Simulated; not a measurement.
# Y2Ge2Mo2, a composed functional +U: a self-consistent calculation at fixed positions

Program: an electronic-structure code (development build), plane waves with its own PAW datasets. The cell is a known structure type with other elements put in, at an estimated volume. It was generated, and needn't be a real material.

## Input

Lengths are in Å, energies in eV and positions fractional. Keys for the starting density, mixing and convergence are left out.

```yaml
crystal:
  lattice:
    - [4.134224, 0.0, 0.0]
    - [0.0, 4.134224, 0.0]
    - [0.0, 0.0, 7.790597]
  atoms:
    - { symbol: "Y", position: [0.25, 0.25, 0.658] }
    - { symbol: "Y", position: [0.75, 0.75, 0.342] }
    - { symbol: Ge, position: [0.25, 0.25, 0.257] }
    - { symbol: Ge, position: [0.75, 0.75, 0.743] }
    - { symbol: Mo, position: [0.75, 0.25, 0.0] }
    - { symbol: Mo, position: [0.25, 0.75, 0.0] }
kpoints:
  mp_grid: { grid: [4, 4, 3], shift: [0.5, 0.5, 0.0] }
magnetization:
  spin_polarized: false
scf:
  occupations: { method: fermi_dirac }
  lower_state_search: "off"
hamiltonian:
  pseudopotentials: { kind: paw }
  xc:
    exchange: { pbe: { weight: 1.0, kappa: 0.949, mu: 0.2381 } }
    correlation: pbe
  hubbard:
    projectors: all-electron-ortho-atomic
    sites: [{ species: Mo, l: d, u_eff: 3.35 }]
basis:
  ecutwfc: 420
```

## Result

- Free energy: -26271.9913 eV per cell, -4378.6652 eV per atom (its zero depends on the PAW datasets)
- Energy extrapolated to zero smearing: -26271.8976 eV per cell
- Valence electrons: 78
- k-points at the start of the run: 6
- Spin: not polarised

Electrons near each atom are the smooth valence density's integral over a sphere (radii in Å: Y 1.40, Ge 1.40, Mo 1.40). The spheres may overlap, only waves up to 11 Å⁻¹ are summed, and the values aren't ionic charges.

| Atom | Electrons |
|---|---|
| Y 1 | 8.87 |
| Y 2 | 8.87 |
| Ge 3 | 13.06 |
| Ge 4 | 13.06 |
| Mo 5 | 12.38 |
| Mo 6 | 12.38 |

Eigenvalues of the Hubbard occupation matrices (for one spin):

- Mo 5 4d: 0.33 0.45 0.45 0.67 0.72
- Mo 6 4d: 0.33 0.45 0.45 0.67 0.72

Long-wave Fourier components of the smooth valence density, as its integral over the cell times exp(-iG·r), in electrons:

| h k l | d, Å | Re | Im |
|---|---|---|---|
| 0 0 1 | 7.791 | 13.7 | 0.00 |
| 0 0 2 | 3.895 | -8.24 | 0.00 |
| 0 1 1 | 3.652 | -10.7 | 0.00 |
| 0 1 -1 | 3.652 | 10.7 | 0.00 |
| 1 0 1 | 3.652 | -10.7 | 0.00 |
| 1 0 -1 | 3.652 | 10.7 | 0.00 |
| 1 1 0 | 2.923 | -14.2 | 0.00 |
| 1 -1 0 | 2.923 | 14.2 | 0.00 |
| 0 1 2 | 2.835 | -7.17 | 0.00 |
| 0 1 -2 | 2.835 | 7.17 | 0.00 |
| 1 0 2 | 2.835 | -7.17 | 0.00 |
| 1 0 -2 | 2.835 | 7.17 | 0.00 |
| 1 1 1 | 2.737 | 19.7 | 0.00 |
| 1 1 -1 | 2.737 | 19.7 | 0.00 |

This state isn't known to be the ground state.
